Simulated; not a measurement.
# SrVO3, HSE06: a self-consistent calculation at fixed positions

Program: an electronic-structure code (development build), plane waves with its own PAW datasets. The cell is strained, with displaced atoms. It was generated, and needn't be a real material.

## Input

Lengths are in Å, energies in eV and positions fractional. Keys for the starting density, mixing and convergence are left out.

```yaml
crystal:
  lattice:
    - [3.904844, -0.006888, 0.012198]
    - [-0.006888, 3.894541, -0.011655]
    - [0.012198, -0.011655, 3.863577]
  atoms:
    - { symbol: Sr, position: [0.474987, 0.494995, 0.489396] }
    - { symbol: V, position: [0.979217, 0.961794, 0.022344], spin: 2.0 }
    - { symbol: O, position: [0.417794, 0.002867, 0.017119] }
    - { symbol: O, position: [0.986726, 0.458219, 0.076479] }
    - { symbol: O, position: [0.039338, 0.019057, 0.517733] }
kpoints:
  mp_grid: { grid: [5, 5, 5], shift: [0, 0, 0] }
magnetization:
  spin_polarized: true
scf:
  occupations: { method: fermi_dirac }
hamiltonian:
  pseudopotentials: { kind: paw }
  xc: hse06
basis:
  ecutwfc: 420
```

## Result

- Free energy: -8164.7698 eV per cell, -1632.9540 eV per atom (its zero depends on the PAW datasets)
- Energy extrapolated to zero smearing: -8164.7698 eV per cell
- Valence electrons: 41
- k-points at the start of the run: 63
- Spin: collinear
- Total spin moment of the cell: about 1.0 μB

Electrons near each atom are the smooth valence density's integral over a sphere (radii in Å: Sr 1.40, V 1.40, O 0.95). The spheres may overlap, only waves up to 11 Å⁻¹ are summed, and the values aren't ionic charges. The spin moments are the program's own, from other spheres that don't overlap.

| Atom | Electrons | Spin moment, μB |
|---|---|---|
| Sr 1 | 8.09 | 0.00 |
| V 2 | 13.41 | 0.72 |
| O 3 | 5.81 | -0.02 |
| O 4 | 5.77 | 0.00 |
| O 5 | 5.76 | 0.01 |

Long-wave Fourier components of the smooth valence density, as its integral over the cell times exp(-iG·r), in electrons:

| h k l | d, Å | Re | Im |
|---|---|---|---|
| 1 0 0 | 3.905 | 9.20 | -3.13 |
| 0 1 0 | 3.894 | 8.46 | 0.02 |
| 0 0 1 | 3.864 | 7.86 | -4.09 |
| 1 -1 0 | 2.762 | 8.15 | -2.34 |
| 1 0 1 | 2.755 | 7.69 | -1.02 |
| 1 1 0 | 2.753 | 7.36 | -1.54 |
| 0 1 -1 | 2.751 | 8.04 | 0.20 |
| 1 0 -1 | 2.738 | 7.36 | 2.75 |
| 0 1 1 | 2.735 | 7.52 | 2.56 |
| 1 -1 1 | 2.256 | -6.24 | -0.65 |
| 1 1 1 | 2.242 | -6.63 | 1.41 |
| 1 1 -1 | 2.242 | -6.11 | -0.99 |
| 1 -1 -1 | 2.238 | -6.26 | -3.12 |
| 2 0 0 | 1.952 | 14.4 | 3.76 |

This state isn't known to be the ground state. A hybrid can settle in a wrong state on a partly filled d or f shell, so these values are doubtful.
